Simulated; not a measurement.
# P2Li2S8Zn2, r2SCAN: a self-consistent calculation at fixed positions

Program: an electronic-structure code (development build), plane waves with its own PAW datasets. The cell is a slab in vacuum. It was generated, and needn't be a real material.

## Input

Lengths are in Å, energies in eV and positions fractional. Keys for the starting density, mixing and convergence are left out.

```yaml
crystal:
  lattice:
    - [5.712643, 0.0, 0.0]
    - [-0.123308, -5.629126, 0.0]
    - [0.0, 0.0, 24.7350947]
  atoms:
    - { symbol: P, position: [0.308499, 0.806427, 0.3436413] }
    - { symbol: P, position: [0.80128, 0.319302, 0.52067169] }
    - { symbol: Li, position: [0.812629, 0.809147, 0.4316842] }
    - { symbol: Li, position: [0.306023, 0.332388, 0.60765204] }
    - { symbol: S, position: [0.09606, 0.583497, 0.38482247] }
    - { symbol: S, position: [0.582612, 0.109061, 0.56179041] }
    - { symbol: S, position: [0.580376, 0.529439, 0.47916524] }
    - { symbol: S, position: [0.081261, 0.040824, 0.65537768] }
    - { symbol: S, position: [0.516196, 0.032626, 0.38566558] }
    - { symbol: S, position: [0.014477, 0.545174, 0.5602985] }
    - { symbol: S, position: [0.029513, 0.104671, 0.47870726] }
    - { symbol: S, position: [0.522173, 0.622762, 0.6563587] }
    - { symbol: Zn, position: [0.306429, 0.307995, 0.43247526] }
    - { symbol: Zn, position: [0.807576, 0.830624, 0.60765117] }
kpoints:
  mp_grid: { grid: [3, 3, 1], shift: [0.5, 0.5, 0.0] }
magnetization:
  spin_polarized: false
scf:
  occupations: { method: gaussian, width: 0.1803 }
  lower_state_search: "off"
hamiltonian:
  pseudopotentials: { kind: paw }
  xc: r2scan
efield:
  axis: 3
  dipole_correction: true
basis:
  ecutwfc: 500
```

## Result

- Free energy: -15831.4285 eV per cell, -1130.8163 eV per atom (its zero depends on the PAW datasets)
- Energy extrapolated to zero smearing: -15831.3737 eV per cell
- Valence electrons: 88
- k-points at the start of the run: 5
- Spin: not polarised

Electrons near each atom are the smooth valence density's integral over a sphere (radii in Å: P 1.39, Li 1.40, S 1.32, Zn 1.40). The spheres may overlap, only waves up to 11 Å⁻¹ are summed, and the values aren't ionic charges.

| Atom | Electrons |
|---|---|
| P 1 | 4.81 |
| P 2 | 5.75 |
| Li 3 | 2.97 |
| Li 4 | 3.03 |
| S 5 | 5.54 |
| S 6 | 5.57 |
| S 7 | 5.55 |
| S 8 | 5.04 |
| S 9 | 5.53 |
| S 10 | 5.55 |
| S 11 | 5.52 |
| S 12 | 5.02 |
| Zn 13 | 11.57 |
| Zn 14 | 11.50 |

Long-wave Fourier components of the smooth valence density, as its integral over the cell times exp(-iG·r), in electrons:

| h k l | d, Å | Re | Im |
|---|---|---|---|
| 0 0 1 | 24.735 | -71.0 | 4.68 |
| 0 0 2 | 12.367 | 31.7 | -4.38 |
| 0 0 3 | 8.245 | 4.56 | -1.10 |
| 0 0 4 | 6.184 | -20.7 | 7.45 |
| 1 0 0 | 5.711 | -0.29 | -0.63 |
| 0 1 0 | 5.629 | 0.74 | -0.46 |
| 1 0 1 | 5.565 | -12.0 | 3.30 |
| 1 0 -1 | 5.565 | 11.4 | -5.27 |
| 0 1 1 | 5.489 | -3.84 | 6.83 |
| 0 1 -1 | 5.489 | 5.79 | 1.12 |
| 1 0 2 | 5.185 | 19.6 | -2.75 |
| 1 0 -2 | 5.185 | -16.8 | 10.6 |
| 0 1 2 | 5.123 | 3.94 | -15.8 |
| 0 1 -2 | 5.123 | -13.2 | -6.53 |

This state isn't known to be the ground state.
